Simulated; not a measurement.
# KCrF6Cs2, LDA: a self-consistent calculation at fixed positions

Program: an electronic-structure code (development build), plane waves with its own PAW datasets. The cell is disordered. It was generated, and needn't be a real material.

## Input

Lengths are in Å, energies in eV and positions fractional. Keys for the starting density, mixing and convergence are left out.

```yaml
crystal:
  lattice:
    - [5.922097, 0.720772, -0.282666]
    - [-0.202802, 5.623252, 0.653469]
    - [-0.810149, -0.221453, 6.131568]
  atoms:
    - { symbol: K, position: [0.938286, 0.352567, 0.745761] }
    - { symbol: Cr, position: [0.034335, 0.390952, 0.249648] }
    - { symbol: F, position: [0.185511, 0.824255, 0.154463] }
    - { symbol: F, position: [0.501321, 0.989066, 0.95915] }
    - { symbol: F, position: [0.377005, 0.009232, 0.499147] }
    - { symbol: F, position: [0.570819, 0.147457, 0.744804] }
    - { symbol: F, position: [0.200214, 0.102083, 0.064789] }
    - { symbol: F, position: [0.382128, 0.40148, 0.595579] }
    - { symbol: Cs, position: [0.828027, 0.900028, 0.38356] }
    - { symbol: Cs, position: [0.484073, 0.472308, 0.044237] }
kpoints:
  mp_grid: { grid: [3, 3, 3], shift: [0.0, 0.5, 0.5] }
magnetization:
  spin_polarized: false
scf:
  occupations: { method: fermi_dirac, width: 0.0451 }
  lower_state_search: "off"
hamiltonian:
  pseudopotentials: { kind: paw }
  xc: lda
basis:
  ecutwfc: 420
```

## Result

- Free energy: -20578.8838 eV per cell, -2057.8884 eV per atom (its zero depends on the PAW datasets)
- Energy extrapolated to zero smearing: -20578.7955 eV per cell
- Valence electrons: 83
- k-points at the start of the run: 14
- Spin: not polarised

Electrons near each atom are the smooth valence density's integral over a sphere (radii in Å: K 1.40, Cr 1.40, F 0.96, Cs 1.40). The spheres may overlap, only waves up to 11 Å⁻¹ are summed, and the values aren't ionic charges.

| Atom | Electrons |
|---|---|
| K 1 | 7.88 |
| Cr 2 | 12.71 |
| F 3 | 6.59 |
| F 4 | 6.57 |
| F 5 | 6.55 |
| F 6 | 6.55 |
| F 7 | 6.61 |
| F 8 | 6.55 |
| Cs 9 | 6.67 |
| Cs 10 | 6.70 |

Long-wave Fourier components of the smooth valence density, as its integral over the cell times exp(-iG·r), in electrons:

| h k l | d, Å | Re | Im |
|---|---|---|---|
| 0 0 1 | 6.056 | 5.06 | -7.24 |
| 1 0 0 | 5.847 | -2.43 | -13.6 |
| 0 1 0 | 5.619 | 5.17 | -17.9 |
| 1 0 -1 | 4.670 | 7.99 | 13.1 |
| 0 1 1 | 4.340 | 12.1 | 2.21 |
| 1 1 0 | 4.261 | -14.0 | -3.63 |
| 0 1 -1 | 3.929 | -6.81 | -0.69 |
| 1 -1 0 | 3.870 | -11.9 | -0.97 |
| 1 0 1 | 3.858 | -9.57 | -21.3 |
| 1 -1 -1 | 3.592 | -5.91 | 1.15 |
| 1 1 -1 | 3.591 | 11.0 | -9.43 |
| 1 1 1 | 3.387 | -4.31 | -7.03 |
| 0 0 2 | 3.028 | -2.79 | -10.7 |
| 1 -1 1 | 3.008 | 0.08 | -5.41 |

This state isn't known to be the ground state.
